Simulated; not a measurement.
# ScN, r2SCAN: a self-consistent calculation at fixed positions

Program: an electronic-structure code (development build), plane waves with its own PAW datasets. The cell matches entry 1011317 of the Crystallography Open Database, at 1.043 times its volume per atom.

## Input

Lengths are in Å, energies in eV and positions fractional. Keys for the starting density, mixing and convergence are left out.

```yaml
crystal:
  lattice:
    - [0.0, 2.251403, 2.251403]
    - [2.251403, 0.0, 2.251403]
    - [2.251403, 2.251403, 0.0]
  atoms:
    - { symbol: Sc, position: [0.5, 0.5, 0.5] }
    - { symbol: "N", position: [0.0, 0.0, 0.0] }
kpoints:
  mp_grid: { grid: [7, 7, 7], shift: [0.0, 0.0, 0.0] }
magnetization:
  spin_polarized: false
scf:
  occupations: { method: gaussian, width: 0.0339 }
  lower_state_search: "off"
hamiltonian:
  pseudopotentials: { kind: paw }
  xc: r2scan
basis:
  ecutwfc: 500
```

## Result

- Free energy: -2529.7786 eV per cell, -1264.8893 eV per atom (its zero depends on the PAW datasets)
- Energy extrapolated to zero smearing: -2529.7786 eV per cell
- Valence electrons: 16
- k-points at the start of the run: 20
- Spin: not polarised

Electrons near each atom are the smooth valence density's integral over a sphere (radii in Å: Sc 1.40, N 1.02). The spheres may overlap, only waves up to 11 Å⁻¹ are summed, and the values aren't ionic charges.

| Atom | Electrons |
|---|---|
| Sc 1 | 9.92 |
| N 2 | 4.96 |

Long-wave Fourier components of the smooth valence density, as its integral over the cell times exp(-iG·r), in electrons:

| h k l | d, Å | Re | Im |
|---|---|---|---|
| 0 0 1 | 2.600 | -2.46 | 0.00 |
| 0 1 0 | 2.600 | -2.46 | 0.00 |
| 1 0 0 | 2.600 | -2.46 | 0.00 |
| 1 1 1 | 2.600 | -2.46 | 0.00 |
| 0 1 1 | 2.251 | 7.33 | 0.00 |
| 1 0 1 | 2.251 | 7.33 | 0.00 |
| 1 1 0 | 2.251 | 7.33 | 0.00 |
| 0 1 -1 | 1.592 | 3.90 | 0.00 |
| 1 0 -1 | 1.592 | 3.90 | 0.00 |
| 1 1 2 | 1.592 | 3.90 | 0.00 |
| 1 2 1 | 1.592 | 3.90 | 0.00 |
| 1 -1 0 | 1.592 | 3.90 | 0.00 |
| 2 1 1 | 1.592 | 3.90 | 0.00 |
| 0 1 2 | 1.358 | -1.13 | 0.00 |

This state isn't known to be the ground state.
